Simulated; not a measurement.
# Cr2O5Sr3Br2, a composed functional: a self-consistent calculation at fixed positions

Program: an electronic-structure code (development build), plane waves with its own PAW datasets. The cell is a known structure type with other elements put in, then strained and with its atoms displaced. It was generated, and needn't be a real material.

## Input

Lengths are in Å, energies in eV and positions fractional. Keys for the starting density, mixing and convergence are left out.

```yaml
crystal:
  lattice:
    - [-0.027642, 3.852735, 0.008098]
    - [3.932856, -0.027642, -0.038742]
    - [2.077097, 1.886527, -12.709183]
  atoms:
    - { symbol: Cr, position: [0.458413, 0.375915, 0.154299] }
    - { symbol: Cr, position: [0.598786, 0.603148, 0.860613] }
    - { symbol: O, position: [0.0392, 0.553348, 0.836147] }
    - { symbol: O, position: [0.566779, 0.110315, 0.824577] }
    - { symbol: O, position: [0.909723, 0.393756, 0.172442] }
    - { symbol: O, position: [0.43927, 0.858964, 0.192684] }
    - { symbol: Sr, position: [0.131873, 0.182572, 0.69709] }
    - { symbol: Sr, position: [0.878446, 0.898931, 0.306998] }
    - { symbol: Br, position: [0.322309, 0.302595, 0.406827] }
    - { symbol: Br, position: [0.697156, 0.750296, 0.602179] }
    - { symbol: Sr, position: [0.953226, 0.026129, 0.00525] }
    - { symbol: O, position: [0.53449, 0.462449, 0.986842] }
kpoints:
  mp_grid: { grid: [5, 5, 2], shift: [0.0, 0.0, 0.0] }
magnetization:
  spin_polarized: false
scf:
  occupations: { method: methfessel_paxton, width: 0.0163 }
  lower_state_search: "off"
hamiltonian:
  pseudopotentials: { kind: paw }
  xc: { exchange: slater, correlation: none }
basis:
  ecutwfc: 420
```

## Result

- Free energy: -24511.1519 eV per cell, -2042.5960 eV per atom (its zero depends on the PAW datasets)
- Energy extrapolated to zero smearing: -24511.1519 eV per cell
- Valence electrons: 102
- k-points at the start of the run: 26
- Spin: not polarised

Electrons near each atom are the smooth valence density's integral over a sphere (radii in Å: Cr 1.40, O 0.95, Sr 1.40, Br 1.40). The spheres may overlap, only waves up to 11 Å⁻¹ are summed, and the values aren't ionic charges.

| Atom | Electrons |
|---|---|
| Cr 1 | 14.07 |
| Cr 2 | 15.29 |
| O 3 | 5.70 |
| O 4 | 5.60 |
| O 5 | 5.67 |
| O 6 | 5.61 |
| Sr 7 | 8.14 |
| Sr 8 | 8.20 |
| Br 9 | 6.12 |
| Br 10 | 6.12 |
| Sr 11 | 8.08 |
| O 12 | 5.77 |

Long-wave Fourier components of the smooth valence density, as its integral over the cell times exp(-iG·r), in electrons:

| h k l | d, Å | Re | Im |
|---|---|---|---|
| 0 0 1 | 12.692 | 25.0 | -0.65 |
| 0 0 2 | 6.346 | -15.3 | 2.27 |
| 0 0 3 | 4.231 | -15.9 | 5.33 |
| 0 1 1 | 3.897 | -16.4 | -4.94 |
| 0 1 0 | 3.874 | -10.7 | -5.74 |
| 1 0 0 | 3.811 | -13.1 | 7.81 |
| 1 0 1 | 3.807 | -13.6 | 8.00 |
| 0 1 2 | 3.593 | -11.1 | -1.28 |
| 0 1 -1 | 3.539 | -6.70 | -0.11 |
| 1 0 -1 | 3.511 | -6.48 | 3.94 |
| 1 0 2 | 3.501 | -6.30 | 1.91 |
| 0 0 4 | 3.173 | -15.0 | 4.98 |
| 0 1 3 | 3.139 | 4.66 | -1.62 |
| 0 1 -2 | 3.079 | 8.68 | 2.17 |

This state isn't known to be the ground state.
